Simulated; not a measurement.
# Hg2Pd2, PBEsol with spin-orbit coupling: a self-consistent calculation at fixed positions

Program: an electronic-structure code (development build), plane waves with its own PAW datasets. The cell matches entry 1537801 of the Crystallography Open Database, at 1.018 times its volume per atom.

## Input

Lengths are in Å, energies in eV and positions fractional. Keys for the starting density, mixing and convergence are left out.

```yaml
crystal:
  lattice:
    - [4.31113948, 0.0, 0.0]
    - [0.0, 4.31113948, 0.0]
    - [0.0, 0.0, 3.71452204]
  atoms:
    - { symbol: Hg, position: [0.0, 0.0, 0.0] }
    - { symbol: Pd, position: [0.0, 0.5, 0.5], spin: 1, spin_axis: [0.0, 0.0, 1.0] }
    - { symbol: Pd, position: [0.5, 0.0, 0.5], spin: 1, spin_axis: [0.0, 0.0, 1.0] }
    - { symbol: Hg, position: [0.5, 0.5, 0.0] }
kpoints:
  mp_grid: { grid: [4, 4, 5], shift: [0.5, 0.5, 0.0] }
magnetization:
  noncollinear: true
  spin_orbit: true
scf:
  occupations: { method: fermi_dirac, width: 0.0309 }
hamiltonian:
  pseudopotentials: { kind: paw_fr }
  xc: pbesol
basis:
  ecutwfc: 420
```

## Result

- Free energy: -41234.0003 eV per cell, -10308.5001 eV per atom (its zero depends on the PAW datasets)
- Energy extrapolated to zero smearing: -41233.9903 eV per cell
- Valence electrons: 76
- k-points at the start of the run: 9
- Spin: spinor wavefunctions, with every site's spin moment under 0.01 μB

Electrons near each atom are the smooth valence density's integral over a sphere (radii in Å: Hg 1.40, Pd 1.40). The spheres may overlap, only waves up to 11 Å⁻¹ are summed, and the values aren't ionic charges.

| Atom | Electrons |
|---|---|
| Hg 1 | 18.70 |
| Pd 2 | 17.23 |
| Pd 3 | 17.23 |
| Hg 4 | 18.70 |

Long-wave Fourier components of the smooth valence density, as its integral over the cell times exp(-iG·r), in electrons:

| h k l | d, Å | Re | Im |
|---|---|---|---|
| 0 0 1 | 3.715 | 2.11 | 0.00 |
| 1 1 0 | 3.048 | 1.69 | 0.00 |
| 1 -1 0 | 3.048 | 1.69 | 0.00 |
| 1 1 1 | 2.357 | 37.8 | 0.00 |
| 1 1 -1 | 2.357 | 37.8 | 0.00 |
| 1 -1 1 | 2.357 | 37.8 | 0.00 |
| 1 -1 -1 | 2.357 | 37.8 | 0.00 |
| 0 2 0 | 2.156 | 33.8 | 0.00 |
| 2 0 0 | 2.156 | 33.8 | 0.00 |
| 0 2 1 | 1.864 | 0.49 | 0.00 |
| 0 2 -1 | 1.864 | 0.49 | 0.00 |
| 2 0 1 | 1.864 | 0.49 | 0.00 |
| 2 0 -1 | 1.864 | 0.49 | 0.00 |
| 0 0 2 | 1.857 | 26.8 | 0.00 |

This state isn't known to be the ground state.
